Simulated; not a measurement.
# Y4Mo2Ge4F2, r2SCAN: a self-consistent calculation at fixed positions

Program: an electronic-structure code (development build), plane waves with its own PAW datasets. The cell is a known structure type with other elements put in, at an estimated volume. It was generated, and needn't be a real material.

## Input

Lengths are in Å, energies in eV and positions fractional. Keys for the starting density, mixing and convergence are left out.

```yaml
crystal:
  lattice:
    - [7.134855, 0.0, 0.0]
    - [0.0, 7.134855, 0.0]
    - [0.0, 0.0, 4.306261]
  atoms:
    - { symbol: "Y", position: [0.17653, 0.67653, 0.5] }
    - { symbol: "Y", position: [0.32347, 0.17653, 0.5] }
    - { symbol: "Y", position: [0.82347, 0.32347, 0.5] }
    - { symbol: "Y", position: [0.67653, 0.82347, 0.5] }
    - { symbol: Mo, position: [0.0, 0.0, 0.0] }
    - { symbol: Mo, position: [0.5, 0.5, 0.0] }
    - { symbol: Ge, position: [0.62546, 0.12546, 0.0] }
    - { symbol: Ge, position: [0.87454, 0.62546, 0.0] }
    - { symbol: Ge, position: [0.37454, 0.87454, 0.0] }
    - { symbol: Ge, position: [0.12546, 0.37454, 0.0] }
    - { symbol: F, position: [0.0, 0.0, 0.5] }
    - { symbol: F, position: [0.5, 0.5, 0.5] }
kpoints:
  mp_grid: { grid: [3, 3, 4], shift: [0.5, 0.5, 0.0] }
magnetization:
  spin_polarized: false
scf:
  occupations: { method: fermi_dirac, width: 0.1277 }
  lower_state_search: "off"
hamiltonian:
  pseudopotentials: { kind: paw }
  xc: r2scan
basis:
  ecutwfc: 500
```

## Result

- Free energy: -44213.3631 eV per cell, -3684.4469 eV per atom (its zero depends on the PAW datasets)
- Energy extrapolated to zero smearing: -44213.1657 eV per cell
- Valence electrons: 142
- k-points at the start of the run: 9
- Spin: not polarised

Electrons near each atom are the smooth valence density's integral over a sphere (radii in Å: Y 1.40, Mo 1.40, Ge 1.40, F 0.96). The spheres may overlap, only waves up to 11 Å⁻¹ are summed, and the values aren't ionic charges.

| Atom | Electrons |
|---|---|
| Y 1 | 8.87 |
| Y 2 | 8.87 |
| Y 3 | 8.87 |
| Y 4 | 8.87 |
| Mo 5 | 12.48 |
| Mo 6 | 12.48 |
| Ge 7 | 13.21 |
| Ge 8 | 13.21 |
| Ge 9 | 13.21 |
| Ge 10 | 13.21 |
| F 11 | 6.79 |
| F 12 | 6.79 |

Long-wave Fourier components of the smooth valence density, as its integral over the cell times exp(-iG·r), in electrons:

| h k l | d, Å | Re | Im |
|---|---|---|---|
| 1 1 0 | 5.045 | 4.40 | 0.00 |
| 1 -1 0 | 5.045 | 4.40 | 0.00 |
| 0 0 1 | 4.306 | 25.7 | 0.00 |
| 0 2 0 | 3.567 | 14.1 | 0.00 |
| 2 0 0 | 3.567 | 14.1 | 0.00 |
| 1 1 1 | 3.275 | -9.78 | 0.00 |
| 1 1 -1 | 3.275 | -9.78 | 0.00 |
| 1 -1 1 | 3.275 | -9.78 | 0.00 |
| 1 -1 -1 | 3.275 | -9.78 | 0.00 |
| 1 2 0 | 3.191 | 12.7 | 0.00 |
| 1 -2 0 | 3.191 | -12.7 | 0.00 |
| 2 1 0 | 3.191 | -12.7 | 0.00 |
| 2 -1 0 | 3.191 | 12.7 | 0.00 |
| 0 2 1 | 2.747 | 14.7 | 0.00 |

This state isn't known to be the ground state.
